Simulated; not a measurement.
# TlSm, RPBE: a self-consistent calculation at fixed positions

Program: an electronic-structure code (development build), plane waves with its own PAW datasets. The cell is a known structure type with other elements put in, at an estimated volume. It was generated, and needn't be a real material.

## Input

Lengths are in Å, energies in eV and positions fractional. Keys for the starting density, mixing and convergence are left out.

```yaml
crystal:
  lattice:
    - [3.97795265, 0.0, 0.0]
    - [0.0, 3.97795265, 0.0]
    - [0.0, 0.0, 3.97795265]
  atoms:
    - { symbol: Tl, position: [0.0, 0.0, 0.0] }
    - { symbol: Sm, position: [0.5, 0.5, 0.5] }
kpoints:
  mp_grid: { grid: [5, 5, 5], shift: [0.0, 0.0, 0.0] }
magnetization:
  spin_polarized: false
scf:
  occupations: { method: tetrahedron }
  lower_state_search: "off"
hamiltonian:
  pseudopotentials: { kind: paw }
  xc: rpbe
basis:
  ecutwfc: 420
```

## Result

- Free energy: -19709.9460 eV per cell, -9854.9730 eV per atom (its zero depends on the PAW datasets)
- Valence electrons: 29
- k-points at the start of the run: 10
- Spin: not polarised

Electrons near each atom are the smooth valence density's integral over a sphere (radii in Å: Tl 1.40, Sm 1.40). The spheres may overlap, only waves up to 11 Å⁻¹ are summed, and the values aren't ionic charges.

| Atom | Electrons |
|---|---|
| Tl 1 | 11.34 |
| Sm 2 | 13.64 |

Long-wave Fourier components of the smooth valence density, as its integral over the cell times exp(-iG·r), in electrons:

| h k l | d, Å | Re | Im |
|---|---|---|---|
| 0 0 1 | 3.978 | -1.91 | 0.00 |
| 0 1 0 | 3.978 | -1.91 | 0.00 |
| 1 0 0 | 3.978 | -1.91 | 0.00 |
| 0 1 1 | 2.813 | 14.5 | 0.00 |
| 0 1 -1 | 2.813 | 14.5 | 0.00 |
| 1 0 1 | 2.813 | 14.5 | 0.00 |
| 1 0 -1 | 2.813 | 14.5 | 0.00 |
| 1 1 0 | 2.813 | 14.5 | 0.00 |
| 1 -1 0 | 2.813 | 14.5 | 0.00 |
| 1 1 1 | 2.297 | -1.73 | 0.00 |
| 1 1 -1 | 2.297 | -1.73 | 0.00 |
| 1 -1 1 | 2.297 | -1.73 | 0.00 |
| 1 -1 -1 | 2.297 | -1.73 | 0.00 |
| 0 0 2 | 1.989 | 8.84 | 0.00 |

A later search on this cell and these settings reached a state 43 meV per atom lower, so the state above isn't the ground state.
